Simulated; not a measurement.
# LaS, r2SCAN: a self-consistent calculation at fixed positions

Program: an electronic-structure code (development build), plane waves with its own PAW datasets. The cell is a known structure type with other elements put in, at an estimated volume. It was generated, and needn't be a real material.

## Input

Lengths are in Å, energies in eV and positions fractional. Keys for the starting density, mixing and convergence are left out.

```yaml
crystal:
  lattice:
    - [0.0, 2.968469, 2.968469]
    - [2.968469, 0.0, 2.968469]
    - [2.968469, 2.968469, 0.0]
  atoms:
    - { symbol: La, position: [0.0, 0.0, 0.0] }
    - { symbol: S, position: [0.5, 0.5, 0.5] }
kpoints:
  mp_grid: { grid: [5, 5, 5], shift: [0.0, 0.0, 0.0] }
magnetization:
  spin_polarized: false
scf:
  occupations: { method: gaussian, width: 0.0158 }
  lower_state_search: "off"
hamiltonian:
  pseudopotentials: { kind: paw }
  xc: r2scan
basis:
  ecutwfc: 500
```

## Result

- Free energy: -7175.3621 eV per cell, -3587.6811 eV per atom (its zero depends on the PAW datasets)
- Energy extrapolated to zero smearing: -7175.3613 eV per cell
- Valence electrons: 17
- k-points at the start of the run: 10
- Spin: not polarised

Electrons near each atom are the smooth valence density's integral over a sphere (radii in Å: La 1.40, S 1.32). The spheres may overlap, only waves up to 11 Å⁻¹ are summed, and the values aren't ionic charges.

| Atom | Electrons |
|---|---|
| La 1 | 8.20 |
| S 2 | 5.44 |

Long-wave Fourier components of the smooth valence density, as its integral over the cell times exp(-iG·r), in electrons:

| h k l | d, Å | Re | Im |
|---|---|---|---|
| 0 1 0 | 3.428 | 1.61 | 0.00 |
| 1 0 0 | 3.428 | 1.61 | 0.00 |
| 1 1 1 | 3.428 | 1.61 | 0.00 |
| 0 0 1 | 3.428 | 1.61 | 0.00 |
| 0 1 1 | 2.969 | 6.53 | 0.00 |
| 1 0 1 | 2.969 | 6.53 | 0.00 |
| 1 1 0 | 2.969 | 6.53 | 0.00 |
| 1 1 2 | 2.099 | 2.66 | 0.00 |
| 1 -1 0 | 2.099 | 2.66 | 0.00 |
| 0 1 -1 | 2.099 | 2.66 | 0.00 |
| 1 0 -1 | 2.099 | 2.66 | 0.00 |
| 1 2 1 | 2.099 | 2.66 | 0.00 |
| 2 1 1 | 2.099 | 2.66 | 0.00 |
| 1 -1 1 | 1.790 | 0.49 | 0.00 |

This state isn't known to be the ground state.
